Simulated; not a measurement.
# K4Mg4F11P, r2SCAN: a self-consistent calculation at fixed positions

Program: an electronic-structure code (development build), plane waves with its own PAW datasets. The cell is a crystal's, with a point defect. It was generated, and needn't be a real material.

## Input

Lengths are in Å, energies in eV and positions fractional. Keys for the starting density, mixing and convergence are left out.

```yaml
crystal:
  lattice:
    - [8.150588, 0.024221, -0.026838]
    - [0.024221, 8.131253, 0.022223]
    - [-0.013419, 0.011112, 4.050794]
  atoms:
    - { symbol: K, position: [0.259992, 0.252317, 0.5059] }
    - { symbol: K, position: [0.244642, 0.751836, 0.534774] }
    - { symbol: K, position: [0.750048, 0.239207, 0.462311] }
    - { symbol: K, position: [0.748411, 0.752731, 0.485207] }
    - { symbol: Mg, position: [0.005756, 0.012698, 0.022868] }
    - { symbol: Mg, position: [0.979454, 0.497314, 0.966769] }
    - { symbol: Mg, position: [0.502224, 0.998336, 0.036732] }
    - { symbol: Mg, position: [0.498985, 0.503967, 0.999102] }
    - { symbol: F, position: [0.238996, 0.005208, 0.001985] }
    - { symbol: F, position: [0.238154, 0.493604, 0.065642] }
    - { symbol: P, position: [0.756367, 0.999215, 0.987768] }
    - { symbol: F, position: [0.754505, 0.48763, 0.051217] }
    - { symbol: F, position: [0.999258, 0.229947, 0.98179] }
    - { symbol: F, position: [0.978646, 0.733786, 0.959141] }
    - { symbol: F, position: [0.48143, 0.255512, 0.961315] }
    - { symbol: F, position: [0.512659, 0.737258, 0.040753] }
    - { symbol: F, position: [0.015711, 0.993583, 0.475758] }
    - { symbol: F, position: [0.984566, 0.481479, 0.483828] }
    - { symbol: F, position: [0.495152, 0.000975, 0.499678] }
    - { symbol: F, position: [0.506148, 0.484786, 0.483427] }
kpoints:
  mp_grid: { grid: [3, 3, 5], shift: [0.0, 0.5, 0.5] }
magnetization:
  spin_polarized: false
scf:
  occupations: { method: fermi_dirac }
  lower_state_search: "off"
hamiltonian:
  pseudopotentials: { kind: paw }
  xc: r2scan
total_charge: -2
basis:
  ecutwfc: 500
```

## Result

- Free energy: -23552.7255 eV per cell, -1177.6363 eV per atom (its zero depends on the PAW datasets)
- Energy extrapolated to zero smearing: -23552.7126 eV per cell
- Valence electrons: 160
- k-points at the start of the run: 23
- Spin: not polarised

Electrons near each atom are the smooth valence density's integral over a sphere (radii in Å: K 1.40, Mg 1.40, F 0.96, P 1.39). The spheres may overlap, only waves up to 11 Å⁻¹ are summed, and the values aren't ionic charges.

| Atom | Electrons |
|---|---|
| K 1 | 7.89 |
| K 2 | 7.86 |
| K 3 | 8.03 |
| K 4 | 8.01 |
| Mg 5 | 10.81 |
| Mg 6 | 9.89 |
| Mg 7 | 9.95 |
| Mg 8 | 9.71 |
| F 9 | 6.79 |
| F 10 | 6.76 |
| P 11 | 5.27 |
| F 12 | 6.81 |
| F 13 | 6.82 |
| F 14 | 6.78 |
| F 15 | 6.78 |
| F 16 | 6.79 |
| F 17 | 6.80 |
| F 18 | 6.79 |
| F 19 | 6.79 |
| F 20 | 6.79 |

Long-wave Fourier components of the smooth valence density, as its integral over the cell times exp(-iG·r), in electrons:

| h k l | d, Å | Re | Im |
|---|---|---|---|
| 1 0 0 | 8.150 | 0.97 | -0.01 |
| 0 1 0 | 8.131 | -1.69 | -2.83 |
| 1 1 0 | 5.774 | -1.15 | -5.05 |
| 1 -1 0 | 5.739 | 3.01 | -4.26 |
| 2 0 0 | 4.075 | 33.3 | 2.39 |
| 0 2 0 | 4.066 | 28.5 | -0.81 |
| 0 0 1 | 4.051 | 27.1 | -6.12 |
| 2 1 0 | 3.652 | 4.54 | -5.34 |
| 1 2 0 | 3.647 | 1.47 | -5.09 |
| 1 0 -1 | 3.637 | -0.98 | -4.99 |
| 2 -1 0 | 3.635 | 0.25 | -3.81 |
| 0 1 1 | 3.634 | -3.53 | -0.21 |
| 1 -2 0 | 3.629 | 1.24 | -0.85 |
| 1 0 1 | 3.618 | 3.96 | 1.80 |

This state isn't known to be the ground state.
